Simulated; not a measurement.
# F12V2Hf2, a composed functional: a self-consistent calculation at fixed positions

Program: an electronic-structure code (development build), plane waves with its own PAW datasets. The cell is strained, with displaced atoms. It was generated, and needn't be a real material.

## Input

Lengths are in Å, energies in eV and positions fractional. Keys for the starting density, mixing and convergence are left out.

```yaml
crystal:
  lattice:
    - [-4.08594, -0.018335, 4.138868]
    - [3.978973, 0.053562, 4.031901]
    - [0.071897, 8.088299, 0.035228]
  atoms:
    - { symbol: F, position: [0.236986, 0.243167, 0.001988] }
    - { symbol: F, position: [0.742692, 0.751228, 0.499213] }
    - { symbol: F, position: [0.252814, 0.253435, 0.496758] }
    - { symbol: F, position: [0.751794, 0.752338, 0.000894] }
    - { symbol: F, position: [0.259673, 0.749435, 0.503292] }
    - { symbol: F, position: [0.745376, 0.237618, 0.998733] }
    - { symbol: F, position: [0.247774, 0.748395, 0.996329] }
    - { symbol: F, position: [0.746382, 0.258879, 0.49565] }
    - { symbol: F, position: [0.995139, 0.994954, 0.240763] }
    - { symbol: F, position: [0.502942, 0.490474, 0.746151] }
    - { symbol: F, position: [0.993357, 0.001863, 0.752337] }
    - { symbol: F, position: [0.486306, 0.508223, 0.26169] }
    - { symbol: V, position: [0.994788, 0.986703, 0.502241] }
    - { symbol: V, position: [0.493739, 0.502021, 0.004912] }
    - { symbol: Hf, position: [0.007946, 0.003199, 0.999896] }
    - { symbol: Hf, position: [0.507683, 0.498406, 0.487285] }
kpoints:
  mp_grid: { grid: [3, 3, 3], shift: [0.5, 0.0, 0.0] }
magnetization:
  spin_polarized: false
scf:
  occupations: { method: gaussian, width: 0.0206 }
  lower_state_search: "off"
hamiltonian:
  pseudopotentials: { kind: paw }
  xc: { exchange: { pbe: 0.67, b88: 0.33 }, correlation: lda }
basis:
  ecutwfc: 420
```

## Result

- Free energy: -47346.8044 eV per cell, -2959.1753 eV per atom (its zero depends on the PAW datasets)
- Energy extrapolated to zero smearing: -47346.7958 eV per cell
- Valence electrons: 162
- k-points at the start of the run: 14
- Spin: not polarised

Electrons near each atom are the smooth valence density's integral over a sphere (radii in Å: F 0.96, V 1.40, Hf 1.40). The spheres may overlap, only waves up to 11 Å⁻¹ are summed, and the values aren't ionic charges.

| Atom | Electrons |
|---|---|
| F 1 | 6.80 |
| F 2 | 6.79 |
| F 3 | 6.76 |
| F 4 | 6.76 |
| F 5 | 6.78 |
| F 6 | 6.77 |
| F 7 | 6.79 |
| F 8 | 6.80 |
| F 9 | 6.79 |
| F 10 | 6.75 |
| F 11 | 6.78 |
| F 12 | 6.86 |
| V 13 | 12.22 |
| V 14 | 12.20 |
| Hf 15 | 24.61 |
| Hf 16 | 24.77 |

Long-wave Fourier components of the smooth valence density, as its integral over the cell times exp(-iG·r), in electrons:

| h k l | d, Å | Re | Im |
|---|---|---|---|
| 0 0 1 | 8.087 | -0.10 | -2.10 |
| 1 0 0 | 5.815 | -0.46 | -0.04 |
| 0 1 0 | 5.663 | 0.32 | 0.50 |
| 1 0 -1 | 4.736 | 24.6 | -4.71 |
| 1 0 1 | 4.707 | 23.7 | -0.58 |
| 0 1 1 | 4.681 | 24.4 | 1.20 |
| 0 1 -1 | 4.598 | 23.5 | -3.00 |
| 1 1 0 | 4.084 | 84.6 | -0.08 |
| 0 0 2 | 4.043 | 84.3 | 2.96 |
| 1 -1 0 | 4.031 | 84.3 | -0.25 |
| 1 1 1 | 3.659 | 0.03 | -1.93 |
| 1 -1 -1 | 3.634 | -0.96 | 3.72 |
| 1 1 -1 | 3.632 | -0.12 | 0.49 |
| 1 -1 1 | 3.582 | 0.80 | -0.28 |

This state isn't known to be the ground state.
